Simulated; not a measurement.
# Ca4Ni2Ge6, a composed functional: a self-consistent calculation at fixed positions

Program: an electronic-structure code (development build), plane waves with its own PAW datasets. The cell is a known structure type with other elements put in, at an estimated volume. It was generated, and needn't be a real material.

## Input

Lengths are in Å, energies in eV and positions fractional. Keys for the starting density, mixing and convergence are left out.

```yaml
crystal:
  lattice:
    - [8.286971, 0.0, 0.0]
    - [-4.143485, 7.17673, 0.0]
    - [0.0, 0.0, 4.136426]
  atoms:
    - { symbol: Ca, position: [0.0, 0.0, 0.5] }
    - { symbol: Ca, position: [0.5, 0.5, 0.0] }
    - { symbol: Ca, position: [0.0, 0.5, 0.0] }
    - { symbol: Ca, position: [0.5, 0.0, 0.0] }
    - { symbol: Ni, position: [0.3333, 0.6667, 0.0] }
    - { symbol: Ni, position: [0.6666, 0.3333, 0.0] }
    - { symbol: Ge, position: [0.165, 0.33, 0.0] }
    - { symbol: Ge, position: [0.835, 0.165, 0.0] }
    - { symbol: Ge, position: [0.67, 0.835, 0.0] }
    - { symbol: Ge, position: [0.835, 0.67, 0.0] }
    - { symbol: Ge, position: [0.165, 0.835, 0.0] }
    - { symbol: Ge, position: [0.33, 0.165, 0.0] }
kpoints:
  mp_grid: { grid: [3, 3, 4], shift: [0.0, 0.0, 0.0] }
magnetization:
  spin_polarized: false
scf:
  occupations: { method: fermi_dirac }
  lower_state_search: "off"
hamiltonian:
  pseudopotentials: { kind: paw }
  xc: { exchange: slater, correlation: pbe }
basis:
  ecutwfc: 420
```

## Result

- Free energy: -43565.8286 eV per cell, -3630.4857 eV per atom (its zero depends on the PAW datasets)
- Energy extrapolated to zero smearing: -43565.7613 eV per cell
- Valence electrons: 160
- k-points at the start of the run: 12
- Spin: not polarised

Electrons near each atom are the smooth valence density's integral over a sphere (radii in Å: Ca 1.40, Ni 1.38, Ge 1.40). The spheres may overlap, only waves up to 11 Å⁻¹ are summed, and the values aren't ionic charges.

| Atom | Electrons |
|---|---|
| Ca 1 | 8.74 |
| Ca 2 | 9.35 |
| Ca 3 | 9.35 |
| Ca 4 | 9.35 |
| Ni 5 | 17.90 |
| Ni 6 | 17.90 |
| Ge 7 | 13.38 |
| Ge 8 | 13.38 |
| Ge 9 | 13.38 |
| Ge 10 | 13.38 |
| Ge 11 | 13.38 |
| Ge 12 | 13.38 |

Long-wave Fourier components of the smooth valence density, as its integral over the cell times exp(-iG·r), in electrons:

| h k l | d, Å | Re | Im |
|---|---|---|---|
| 0 1 0 | 7.177 | -3.29 | 0.00 |
| 1 -1 0 | 7.177 | -3.30 | -0.01 |
| 1 0 0 | 7.177 | -3.30 | -0.01 |
| 1 -2 0 | 4.144 | 8.31 | 0.01 |
| 1 1 0 | 4.144 | 8.31 | 0.01 |
| 2 -1 0 | 4.144 | 8.31 | 0.02 |
| 0 0 1 | 4.136 | 113 | 0.00 |
| 0 2 0 | 3.588 | -21.1 | 0.00 |
| 2 -2 0 | 3.588 | -21.0 | -0.01 |
| 2 0 0 | 3.588 | -21.0 | -0.01 |
| 0 1 1 | 3.584 | -16.3 | 0.00 |
| 0 1 -1 | 3.584 | -16.3 | 0.00 |
| 1 -1 1 | 3.584 | -16.3 | 0.00 |
| 1 -1 -1 | 3.584 | -16.3 | 0.00 |

This state isn't known to be the ground state.
